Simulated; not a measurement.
# Lu2Cr2O8, PBE: a self-consistent calculation at fixed positions

Program: an electronic-structure code (development build), plane waves with its own PAW datasets. The cell is disordered. It was generated, and needn't be a real material.

## Input

Lengths are in Å, energies in eV and positions fractional. Keys for the starting density, mixing and convergence are left out.

```yaml
crystal:
  lattice:
    - [5.01339, 0.199691, 1.019433]
    - [0.203386, 5.810845, 0.334282]
    - [-1.148465, 0.322674, 5.469819]
  atoms:
    - { symbol: Lu, position: [0.447984, 0.404991, 0.722358] }
    - { symbol: Lu, position: [0.354627, 0.017122, 0.321057] }
    - { symbol: Cr, position: [0.243094, 0.537372, 0.206477] }
    - { symbol: Cr, position: [0.162152, 0.879549, 0.83128] }
    - { symbol: O, position: [0.668724, 0.788404, 0.050424] }
    - { symbol: O, position: [0.887595, 0.32759, 0.205491] }
    - { symbol: O, position: [0.849055, 0.541208, 0.943169] }
    - { symbol: O, position: [0.995868, 0.247945, 0.893181] }
    - { symbol: O, position: [0.728927, 0.011509, 0.812121] }
    - { symbol: O, position: [0.974691, 0.247343, 0.565883] }
    - { symbol: O, position: [0.859078, 0.036381, 0.12918] }
    - { symbol: O, position: [0.853433, 0.642654, 0.621394] }
kpoints:
  mp_grid: { grid: [4, 3, 3], shift: [0.5, 0.0, 0.5] }
magnetization:
  spin_polarized: false
scf:
  occupations: { method: fermi_dirac }
  lower_state_search: "off"
hamiltonian:
  pseudopotentials: { kind: paw }
  xc: pbe
basis:
  ecutwfc: 420
```

## Result

- Free energy: -40730.5997 eV per cell, -3394.2166 eV per atom (its zero depends on the PAW datasets)
- Energy extrapolated to zero smearing: -40730.3006 eV per cell
- Valence electrons: 126
- k-points at the start of the run: 18
- Spin: not polarised

Electrons near each atom are the smooth valence density's integral over a sphere (radii in Å: Lu 1.40, Cr 1.40, O 0.95). The spheres may overlap, only waves up to 11 Å⁻¹ are summed, and the values aren't ionic charges.

| Atom | Electrons |
|---|---|
| Lu 1 | 22.64 |
| Lu 2 | 22.67 |
| Cr 3 | 12.92 |
| Cr 4 | 12.87 |
| O 5 | 5.36 |
| O 6 | 5.38 |
| O 7 | 5.36 |
| O 8 | 5.41 |
| O 9 | 5.36 |
| O 10 | 5.34 |
| O 11 | 5.38 |
| O 12 | 5.34 |

Long-wave Fourier components of the smooth valence density, as its integral over the cell times exp(-iG·r), in electrons:

| h k l | d, Å | Re | Im |
|---|---|---|---|
| 0 1 0 | 5.770 | 1.58 | -9.78 |
| 0 0 1 | 5.566 | 8.80 | 6.11 |
| 1 0 0 | 5.101 | -5.26 | -18.4 |
| 0 1 1 | 4.239 | 2.52 | -8.81 |
| 1 1 0 | 3.995 | 3.05 | -1.93 |
| 0 1 -1 | 3.807 | -4.65 | 25.5 |
| 1 0 -1 | 3.786 | 23.2 | 10.3 |
| 1 0 1 | 3.736 | -0.45 | 9.16 |
| 1 -1 0 | 3.669 | 2.34 | -6.80 |
| 1 1 1 | 3.348 | -8.74 | 25.9 |
| 1 -1 -1 | 3.179 | -8.90 | -14.7 |
| 1 1 -1 | 3.152 | 21.7 | -17.6 |
| 1 -1 1 | 2.960 | 9.40 | 36.7 |
| 0 2 0 | 2.885 | 27.1 | 13.6 |

This state isn't known to be the ground state.
